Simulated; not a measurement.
# Bi2Ir2, PBE with spin-orbit coupling: a self-consistent calculation at fixed positions

Program: an electronic-structure code (development build), plane waves with its own PAW datasets. The cell is a known structure type with other elements put in, then strained and with its atoms displaced. It was generated, and needn't be a real material.

## Input

Lengths are in Å, energies in eV and positions fractional. Keys for the starting density, mixing and convergence are left out.

```yaml
crystal:
  lattice:
    - [3.953113, 0.005596, -0.001775]
    - [-1.97171, 3.410917, 0.000884]
    - [-0.002474, -6.0e-06, 5.527129]
  atoms:
    - { symbol: Bi, position: [0.363463, 0.716046, 0.279814] }
    - { symbol: Bi, position: [0.684827, 0.39422, 0.763334] }
    - { symbol: Ir, position: [0.993627, 0.977941, 0.021376], spin: 1, spin_axis: [-0.00045, 0.0, 1.0] }
    - { symbol: Ir, position: [0.036782, 0.038774, 0.505914], spin: 1, spin_axis: [-0.00045, 0.0, 1.0] }
kpoints:
  mp_grid: { grid: [5, 5, 3], shift: [0.0, 0.0, 0.0] }
magnetization:
  noncollinear: true
  spin_orbit: true
scf:
  occupations: { method: fermi_dirac }
hamiltonian:
  pseudopotentials: { kind: paw_fr }
  xc: pbe
basis:
  ecutwfc: 420
```

## Result

- Free energy: -48808.2193 eV per cell, -12202.0548 eV per atom (its zero depends on the PAW datasets)
- Energy extrapolated to zero smearing: -48808.1922 eV per cell
- Valence electrons: 64
- k-points at the start of the run: 75
- Spin: spinor wavefunctions, with every site's spin moment under 0.01 μB

Electrons near each atom are the smooth valence density's integral over a sphere (radii in Å: Bi 1.40, Ir 1.40). The spheres may overlap, only waves up to 11 Å⁻¹ are summed, and the values aren't ionic charges.

| Atom | Electrons |
|---|---|
| Bi 1 | 13.33 |
| Bi 2 | 13.28 |
| Ir 3 | 16.38 |
| Ir 4 | 16.45 |

Long-wave Fourier components of the smooth valence density, as its integral over the cell times exp(-iG·r), in electrons:

| h k l | d, Å | Re | Im |
|---|---|---|---|
| 0 0 1 | 5.527 | -1.35 | -1.23 |
| 1 0 0 | 3.425 | 12.7 | -0.66 |
| 1 -1 0 | 3.417 | 14.7 | -2.51 |
| 0 1 0 | 3.414 | 13.0 | 2.11 |
| 1 0 -1 | 2.913 | 13.4 | 3.39 |
| 1 0 1 | 2.910 | -11.7 | 5.22 |
| 1 -1 -1 | 2.907 | -12.6 | -4.46 |
| 1 -1 1 | 2.905 | 13.8 | -1.20 |
| 0 1 -1 | 2.904 | -12.4 | 7.24 |
| 0 1 1 | 2.904 | 12.2 | -3.38 |
| 0 0 2 | 2.764 | 4.35 | 0.71 |
| 1 0 -2 | 2.152 | 16.9 | 1.47 |
| 1 0 2 | 2.150 | 18.1 | -5.91 |
| 1 -1 -2 | 2.150 | 17.5 | 3.97 |

This state isn't known to be the ground state.
